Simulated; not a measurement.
# RbMgF3, PBEsol: a self-consistent calculation at fixed positions

Program: an electronic-structure code (development build), plane waves with its own PAW datasets. The cell is a known structure type with other elements put in, at an estimated volume. It was generated, and needn't be a real material.

## Input

Lengths are in Å, energies in eV and positions fractional. Keys for the starting density, mixing and convergence are left out.

```yaml
crystal:
  lattice:
    - [4.076149, 0.0, 0.0]
    - [0.0, 4.076149, 0.0]
    - [0.0, 0.0, 4.076149]
  atoms:
    - { symbol: Rb, position: [0.5, 0.5, 0.5] }
    - { symbol: Mg, position: [0.0, 0.0, 0.0] }
    - { symbol: F, position: [0.5, 0.0, 0.0] }
    - { symbol: F, position: [0.0, 0.5, 0.0] }
    - { symbol: F, position: [0.0, 0.0, 0.5] }
kpoints:
  mp_grid: { grid: [5, 5, 5], shift: [0.0, 0.0, 0.0] }
magnetization:
  spin_polarized: false
scf:
  occupations: { method: fermi_dirac, width: 0.0608 }
  lower_state_search: "off"
hamiltonian:
  pseudopotentials: { kind: paw }
  xc: pbesol
basis:
  ecutwfc: 420
```

## Result

- Free energy: -7538.3099 eV per cell, -1507.6620 eV per atom (its zero depends on the PAW datasets)
- Energy extrapolated to zero smearing: -7538.3099 eV per cell
- Valence electrons: 40
- k-points at the start of the run: 10
- Spin: not polarised

Electrons near each atom are the smooth valence density's integral over a sphere (radii in Å: Rb 1.40, Mg 1.40, F 0.96). The spheres may overlap, only waves up to 11 Å⁻¹ are summed, and the values aren't ionic charges.

| Atom | Electrons |
|---|---|
| Rb 1 | 7.50 |
| Mg 2 | 9.61 |
| F 3 | 6.73 |
| F 4 | 6.73 |
| F 5 | 6.73 |

Long-wave Fourier components of the smooth valence density, as its integral over the cell times exp(-iG·r), in electrons:

| h k l | d, Å | Re | Im |
|---|---|---|---|
| 0 0 1 | 4.076 | 8.41 | 0.00 |
| 0 1 0 | 4.076 | 8.41 | 0.00 |
| 1 0 0 | 4.076 | 8.41 | 0.00 |
| 0 1 1 | 2.882 | 5.49 | 0.00 |
| 0 1 -1 | 2.882 | 5.49 | 0.00 |
| 1 0 1 | 2.882 | 5.49 | 0.00 |
| 1 0 -1 | 2.882 | 5.49 | 0.00 |
| 1 1 0 | 2.882 | 5.49 | 0.00 |
| 1 -1 0 | 2.882 | 5.49 | 0.00 |
| 1 1 1 | 2.353 | -10.5 | 0.00 |
| 1 1 -1 | 2.353 | -10.5 | 0.00 |
| 1 -1 1 | 2.353 | -10.5 | 0.00 |
| 1 -1 -1 | 2.353 | -10.5 | 0.00 |
| 0 0 2 | 2.038 | 20.0 | 0.00 |

This state isn't known to be the ground state.
